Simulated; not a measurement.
# O8K4Co4Ni2F4, r2SCAN: a self-consistent calculation at fixed positions

Program: an electronic-structure code (development build), plane waves with its own PAW datasets. The cell is a stack of two films. It was generated, and needn't be a real material.

## Input

Lengths are in Å, energies in eV and positions fractional. Keys for the starting density, mixing and convergence are left out.

```yaml
crystal:
  lattice:
    - [4.344317, 0.001092, 0.027281]
    - [0.001092, 4.349297, 0.016252]
    - [0.109515, 0.06524, 17.494742]
  atoms:
    - { symbol: O, position: [0.702571, 0.706562, 0.186617] }
    - { symbol: O, position: [0.711529, 0.690917, 0.567729] }
    - { symbol: O, position: [0.217357, 0.196121, 0.188373] }
    - { symbol: O, position: [0.201049, 0.18637, 0.560884] }
    - { symbol: K, position: [0.216286, 0.690285, 0.061646] }
    - { symbol: K, position: [0.212187, 0.72913, 0.436164] }
    - { symbol: K, position: [0.72967, 0.215326, 0.322413] }
    - { symbol: K, position: [0.731191, 0.192854, 0.694] }
    - { symbol: Co, position: [0.207303, 0.724375, 0.21637], spin: 3.0 }
    - { symbol: Co, position: [0.230734, 0.712811, 0.602252], spin: 3.0 }
    - { symbol: Co, position: [0.711645, 0.190206, 0.16047], spin: 3.0 }
    - { symbol: Co, position: [0.712867, 0.180482, 0.537114], spin: 3.0 }
    - { symbol: O, position: [0.209089, 0.701269, 0.3057] }
    - { symbol: O, position: [0.20918, 0.68849, 0.689524] }
    - { symbol: O, position: [0.698057, 0.197948, 0.063332] }
    - { symbol: O, position: [0.698643, 0.19767, 0.445253] }
    - { symbol: Ni, position: [0.468935, 0.208686, 0.920689], spin: 2.0 }
    - { symbol: Ni, position: [0.984896, 0.681869, 0.812609], spin: 2.0 }
    - { symbol: F, position: [0.198439, 0.483773, 0.923384] }
    - { symbol: F, position: [0.66994, 0.402051, 0.807319] }
    - { symbol: F, position: [0.788707, 0.910103, 0.917378] }
    - { symbol: F, position: [0.269621, 0.011607, 0.812898] }
kpoints:
  mp_grid: { grid: [4, 4, 1], shift: [0.0, 0.0, 0.5] }
magnetization:
  spin_polarized: true
scf:
  occupations: { method: fermi_dirac }
hamiltonian:
  pseudopotentials: { kind: paw }
  xc: r2scan
basis:
  ecutwfc: 500
```

## Result

- Free energy: -46168.4104 eV per cell, -2098.5641 eV per atom (its zero depends on the PAW datasets)
- Energy extrapolated to zero smearing: -46168.3900 eV per cell
- Valence electrons: 216
- k-points at the start of the run: 10
- Spin: collinear

Electrons near each atom are the smooth valence density's integral over a sphere (radii in Å: O 0.95, K 1.40, Co 1.39, Ni 1.38, F 0.96). The spheres may overlap, only waves up to 11 Å⁻¹ are summed, and the values aren't ionic charges. The spin moments are the program's own, from other spheres that don't overlap.

| Atom | Electrons | Spin moment, μB |
|---|---|---|
| O 1 | 5.58 | 0.33 |
| O 2 | 5.57 | 0.35 |
| O 3 | 5.59 | 0.33 |
| O 4 | 5.58 | 0.36 |
| K 5 | 7.83 | 0.01 |
| K 6 | 7.90 | 0.01 |
| K 7 | 7.98 | 0.02 |
| K 8 | 7.92 | 0.00 |
| Co 9 | 17.34 | 2.43 |
| Co 10 | 17.43 | 2.35 |
| Co 11 | 16.75 | 2.54 |
| Co 12 | 17.10 | 2.50 |
| O 13 | 5.83 | 0.48 |
| O 14 | 5.82 | 0.43 |
| O 15 | 5.59 | 0.54 |
| O 16 | 5.79 | 0.49 |
| Ni 17 | 17.78 | -1.50 |
| Ni 18 | 17.37 | -1.56 |
| F 19 | 6.82 | -0.06 |
| F 20 | 6.77 | -0.05 |
| F 21 | 6.71 | -0.05 |
| F 22 | 6.72 | -0.07 |

Long-wave Fourier components of the smooth valence density, as its integral over the cell times exp(-iG·r), in electrons:

| h k l | d, Å | Re | Im |
|---|---|---|---|
| 0 0 1 | 17.493 | 4.89 | 10.8 |
| 0 0 2 | 8.747 | -8.11 | -12.8 |
| 0 0 3 | 5.831 | -46.9 | 41.9 |
| 0 0 4 | 4.373 | -12.8 | 0.20 |
| 0 1 0 | 4.349 | 4.25 | -0.34 |
| 1 0 0 | 4.344 | -0.78 | -2.22 |
| 1 0 1 | 4.228 | -3.63 | 3.46 |
| 0 1 1 | 4.228 | -6.68 | -13.9 |
| 0 1 -1 | 4.213 | 3.04 | -2.32 |
| 1 0 -1 | 4.204 | -7.79 | -6.59 |
| 1 0 2 | 3.910 | -17.5 | 9.95 |
| 0 1 2 | 3.906 | 14.4 | -28.7 |
| 0 1 -2 | 3.883 | 4.67 | -22.3 |
| 1 0 -2 | 3.871 | -19.7 | 9.53 |

This state isn't known to be the ground state.
